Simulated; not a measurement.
# YH2, a composed functional: a self-consistent calculation at fixed positions

Program: an electronic-structure code (development build), plane waves with its own PAW datasets. The cell is a known structure type with other elements put in, at an estimated volume. It was generated, and needn't be a real material.

## Input

Lengths are in Å, energies in eV and positions fractional. Keys for the starting density, mixing and convergence are left out.

```yaml
crystal:
  lattice:
    - [0.0, 2.584699, 2.584699]
    - [2.584699, 0.0, 2.584699]
    - [2.584699, 2.584699, 0.0]
  atoms:
    - { symbol: "Y", position: [0.0, 0.0, 0.0] }
    - { symbol: H, position: [0.25, 0.25, 0.25] }
    - { symbol: H, position: [0.75, 0.75, 0.75] }
kpoints:
  mp_grid: { grid: [6, 6, 6], shift: [0.0, 0.0, 0.0] }
magnetization:
  spin_polarized: false
scf:
  occupations: { method: cold, width: 0.0368 }
  lower_state_search: "off"
hamiltonian:
  pseudopotentials: { kind: paw }
  xc: { exchange: r2scan, correlation: pbe }
basis:
  ecutwfc: 500
```

## Result

- Free energy: -3893.8809 eV per cell, -1297.9603 eV per atom (its zero depends on the PAW datasets)
- Energy extrapolated to zero smearing: -3893.8806 eV per cell
- Valence electrons: 13
- k-points at the start of the run: 16
- Spin: not polarised

Electrons near each atom are the smooth valence density's integral over a sphere (radii in Å: Y 1.40, H 0.66). The spheres may overlap, only waves up to 11 Å⁻¹ are summed, and the values aren't ionic charges.

| Atom | Electrons |
|---|---|
| Y 1 | 8.88 |
| H 2 | 0.71 |
| H 3 | 0.71 |

Long-wave Fourier components of the smooth valence density, as its integral over the cell times exp(-iG·r), in electrons:

| h k l | d, Å | Re | Im |
|---|---|---|---|
| 0 0 1 | 2.985 | 5.16 | 0.00 |
| 0 1 0 | 2.985 | 5.16 | 0.00 |
| 1 0 0 | 2.985 | 5.16 | 0.00 |
| 1 1 1 | 2.985 | 5.16 | 0.00 |
| 0 1 1 | 2.585 | 3.01 | 0.00 |
| 1 0 1 | 2.585 | 3.01 | 0.00 |
| 1 1 0 | 2.585 | 3.01 | 0.00 |
| 1 2 1 | 1.828 | 3.22 | 0.00 |
| 2 1 1 | 1.828 | 3.22 | 0.00 |
| 0 1 -1 | 1.828 | 3.22 | 0.00 |
| 1 0 -1 | 1.828 | 3.22 | 0.00 |
| 1 1 2 | 1.828 | 3.22 | 0.00 |
| 1 -1 0 | 1.828 | 3.22 | 0.00 |
| 0 1 2 | 1.559 | 1.44 | 0.00 |

This state isn't known to be the ground state.
